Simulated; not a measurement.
# Cu2O4Ca4Br4, PBE +U: a self-consistent calculation at fixed positions

Program: an electronic-structure code (development build), plane waves with its own PAW datasets. The cell matches entry 2002175 of the Crystallography Open Database, at 0.992 times its volume per atom.

## Input

Lengths are in Å, energies in eV and positions fractional. Keys for the starting density, mixing and convergence are left out.

```yaml
crystal:
  lattice:
    - [-1.93236338, 1.93236338, 8.60911522]
    - [1.93236338, -1.93236338, 8.60911522]
    - [3.86472677, 3.86472677, -17.21823044]
  atoms:
    - { symbol: Cu, position: [0.0, 0.0, 0.0] }
    - { symbol: Cu, position: [0.0, 0.0, 0.5] }
    - { symbol: O, position: [0.5, 0.0, 0.25] }
    - { symbol: O, position: [0.5, 0.0, 0.75] }
    - { symbol: O, position: [0.0, 0.5, 0.25] }
    - { symbol: O, position: [0.0, 0.5, 0.75] }
    - { symbol: Ca, position: [0.4097, 0.4097, 0.0] }
    - { symbol: Ca, position: [0.4097, 0.4097, 0.5] }
    - { symbol: Ca, position: [0.5903, 0.5903, 0.0] }
    - { symbol: Ca, position: [0.5903, 0.5903, 0.5] }
    - { symbol: Br, position: [0.1707, 0.1707, 0.0] }
    - { symbol: Br, position: [0.1707, 0.1707, 0.5] }
    - { symbol: Br, position: [0.8293, 0.8293, 0.0] }
    - { symbol: Br, position: [0.8293, 0.8293, 0.5] }
kpoints:
  mp_grid: { grid: [5, 5, 4], shift: [0.0, 0.0, 0.0] }
magnetization:
  spin_polarized: true
scf:
  occupations: { method: fermi_dirac }
hamiltonian:
  pseudopotentials: { kind: paw }
  xc: pbe
  hubbard:
    projectors: all-electron-ortho-atomic
    sites: [{ species: Cu, l: d, u_eff: 3.75 }]
basis:
  ecutwfc: 420
```

## Result

- Free energy: -33935.4675 eV per cell, -2423.9620 eV per atom (its zero depends on the PAW datasets)
- Energy extrapolated to zero smearing: -33935.4652 eV per cell
- Valence electrons: 130
- k-points at the start of the run: 51 (the crystal's symmetry wasn't imposed)
- Spin: collinear
- Total spin moment of the cell: about 0.0 μB

Electrons near each atom are the smooth valence density's integral over a sphere (radii in Å: Cu 1.40, O 0.95, Ca 1.40, Br 1.40). The spheres may overlap, only waves up to 11 Å⁻¹ are summed, and the values aren't ionic charges. The spin moments are the program's own, from other spheres that don't overlap.

| Atom | Electrons | Spin moment, μB |
|---|---|---|
| Cu 1 | 19.27 | 0.47 |
| Cu 2 | 19.27 | -0.47 |
| O 3 | 5.70 | 0.00 |
| O 4 | 5.70 | 0.00 |
| O 5 | 5.70 | 0.00 |
| O 6 | 5.70 | 0.00 |
| Ca 7 | 8.49 | 0.00 |
| Ca 8 | 8.49 | 0.00 |
| Ca 9 | 8.49 | 0.00 |
| Ca 10 | 8.49 | 0.00 |
| Br 11 | 6.12 | -0.01 |
| Br 12 | 6.12 | 0.01 |
| Br 13 | 6.12 | -0.01 |
| Br 14 | 6.12 | 0.01 |

Long-wave Fourier components of the smooth valence density, as its integral over the cell times exp(-iG·r), in electrons:

| h k l | d, Å | Re | Im |
|---|---|---|---|
| 1 1 -2 | 8.609 | 61.4 | 0.00 |
| 2 2 -4 | 4.305 | 28.2 | 0.00 |
| 1 0 -2 | 3.771 | 17.0 | 0.00 |
| 1 0 0 | 3.771 | 17.0 | 0.00 |
| 0 1 0 | 3.771 | 17.0 | 0.00 |
| 0 1 -2 | 3.771 | 17.0 | 0.00 |
| 2 1 -4 | 3.206 | 19.7 | 0.00 |
| 2 1 -2 | 3.206 | 19.7 | 0.00 |
| 1 2 -4 | 3.206 | 19.7 | 0.00 |
| 1 2 -2 | 3.206 | 19.7 | 0.00 |
| 3 3 -6 | 2.870 | 35.1 | 0.00 |
| 0 0 2 | 2.733 | 40.8 | 0.00 |
| 1 -1 0 | 2.733 | 40.8 | 0.00 |
| 1 1 -4 | 2.605 | 14.7 | 0.00 |

This state isn't known to be the ground state.
